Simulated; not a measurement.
# Hg2Cl2, PBE: a self-consistent calculation at fixed positions

Program: an electronic-structure code (development build), plane waves with its own PAW datasets. The cell is strained, with displaced atoms. It was generated, and needn't be a real material.

## Input

Lengths are in Å, energies in eV and positions fractional. Keys for the starting density, mixing and convergence are left out.

```yaml
crystal:
  lattice:
    - [0.02786, 4.453476, -0.025676]
    - [4.435132, 0.02786, -0.007349]
    - [2.240441, 2.271922, -5.376078]
  atoms:
    - { symbol: Hg, position: [0.107947, 0.140065, 0.756203] }
    - { symbol: Hg, position: [0.880759, 0.871559, 0.229759] }
    - { symbol: Cl, position: [0.35453, 0.346352, 0.314428] }
    - { symbol: Cl, position: [0.650223, 0.649971, 0.63977] }
kpoints:
  mp_grid: { grid: [5, 5, 4], shift: [0.5, 0.5, 0.0] }
magnetization:
  spin_polarized: false
scf:
  occupations: { method: fermi_dirac }
  lower_state_search: "off"
hamiltonian:
  pseudopotentials: { kind: paw }
  xc: pbe
basis:
  ecutwfc: 420
```

## Result

- Free energy: -29787.6230 eV per cell, -7446.9058 eV per atom (its zero depends on the PAW datasets)
- Energy extrapolated to zero smearing: -29787.6230 eV per cell
- Valence electrons: 54
- k-points at the start of the run: 51
- Spin: not polarised

Electrons near each atom are the smooth valence density's integral over a sphere (radii in Å: Hg 1.40, Cl 1.28). The spheres may overlap, only waves up to 11 Å⁻¹ are summed, and the values aren't ionic charges.

| Atom | Electrons |
|---|---|
| Hg 1 | 18.61 |
| Hg 2 | 18.72 |
| Cl 3 | 6.24 |
| Cl 4 | 6.34 |

Long-wave Fourier components of the smooth valence density, as the integral over the cell of the density times exp(-iG·r), in electrons:

| h k l | d, Å | Re | Im |
|---|---|---|---|
| 0 0 1 | 5.359 | -2.93 | -0.73 |
| 1 0 1 | 4.129 | 18.3 | 1.30 |
| 0 1 1 | 4.103 | 20.7 | -0.38 |
| 1 0 0 | 4.096 | 17.3 | 0.89 |
| 0 1 0 | 4.093 | 14.7 | -0.82 |
| 1 1 1 | 3.162 | 33.2 | 2.14 |
| 1 -1 0 | 3.123 | 32.9 | 1.64 |
| 1 0 2 | 2.803 | -8.73 | -0.13 |
| 0 1 2 | 2.787 | -6.37 | 1.22 |
| 0 1 -1 | 2.778 | -9.69 | 0.44 |
| 1 0 -1 | 2.771 | -7.43 | -0.89 |
| 1 1 2 | 2.736 | -0.55 | -0.89 |
| 1 1 0 | 2.711 | -1.45 | -0.01 |
| 1 -1 1 | 2.705 | -4.17 | -0.47 |

This state isn't known to be the ground state.
